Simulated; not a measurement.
# Lu2N2F6, PBE: a self-consistent calculation at fixed positions

Program: an electronic-structure code (development build), plane waves with its own PAW datasets. The cell is a known structure type with other elements put in, then strained and with its atoms displaced. It was generated, and needn't be a real material.

## Input

Lengths are in Å, energies in eV and positions fractional. Keys for the starting density, mixing and convergence are left out.

```yaml
crystal:
  lattice:
    - [2.210164, -4.88859, -0.029146]
    - [-0.005038, 2.901009, -4.552313]
    - [6.513826, -0.068193, -0.037215]
  atoms:
    - { symbol: Lu, position: [0.991363, 0.004456, 0.999825] }
    - { symbol: Lu, position: [0.001282, 0.501177, 0.507662] }
    - { symbol: "N", position: [0.48942, 0.754479, 0.749469] }
    - { symbol: "N", position: [0.504542, 0.257866, 0.243546] }
    - { symbol: F, position: [0.979912, 0.751856, 0.751795] }
    - { symbol: F, position: [0.49745, 0.231316, 0.749002] }
    - { symbol: F, position: [0.019972, 0.26978, 0.749902] }
    - { symbol: F, position: [0.013392, 0.244422, 0.250557] }
    - { symbol: F, position: [0.495394, 0.761294, 0.250796] }
    - { symbol: F, position: [0.974496, 0.729115, 0.259576] }
kpoints:
  mp_grid: { grid: [5, 4, 3], shift: [0.5, 0.5, 0.0] }
magnetization:
  spin_polarized: false
scf:
  occupations: { method: fermi_dirac }
  lower_state_search: "off"
hamiltonian:
  pseudopotentials: { kind: paw }
  xc: pbe
basis:
  ecutwfc: 420
```

## Result

- Free energy: -35082.2717 eV per cell, -3508.2272 eV per atom (its zero depends on the PAW datasets)
- Energy extrapolated to zero smearing: -35082.0034 eV per cell
- Valence electrons: 102
- k-points at the start of the run: 30
- Spin: not polarised

Electrons near each atom are the smooth valence density's integral over a sphere (radii in Å: Lu 1.40, N 1.02, F 0.96). The spheres may overlap, only waves up to 11 Å⁻¹ are summed, and the values aren't ionic charges.

| Atom | Electrons |
|---|---|
| Lu 1 | 23.17 |
| Lu 2 | 23.18 |
| N 3 | 4.07 |
| N 4 | 4.06 |
| F 5 | 6.75 |
| F 6 | 6.74 |
| F 7 | 6.77 |
| F 8 | 6.74 |
| F 9 | 6.75 |
| F 10 | 6.73 |

Long-wave Fourier components of the smooth valence density, as its integral over the cell times exp(-iG·r), in electrons:

| h k l | d, Å | Re | Im |
|---|---|---|---|
| 0 0 1 | 5.711 | -0.24 | 1.07 |
| 0 1 0 | 4.562 | -0.23 | -0.38 |
| 1 0 1 | 4.525 | 0.37 | 2.24 |
| 1 -1 0 | 4.463 | 0.17 | 1.68 |
| 0 1 1 | 4.115 | 44.0 | -1.59 |
| 1 0 0 | 4.112 | 44.0 | 0.96 |
| 1 -1 1 | 4.099 | 43.9 | 0.29 |
| 0 1 -1 | 3.189 | 30.8 | -0.61 |
| 1 0 2 | 3.165 | 30.5 | 0.24 |
| 1 -1 -1 | 3.128 | 30.4 | 2.81 |
| 0 0 2 | 2.855 | -4.76 | -1.04 |
| 1 -1 2 | 2.772 | 0.18 | 2.96 |
| 1 0 -1 | 2.765 | -0.93 | 0.16 |
| 0 1 2 | 2.759 | -0.81 | 1.20 |

This state isn't known to be the ground state.
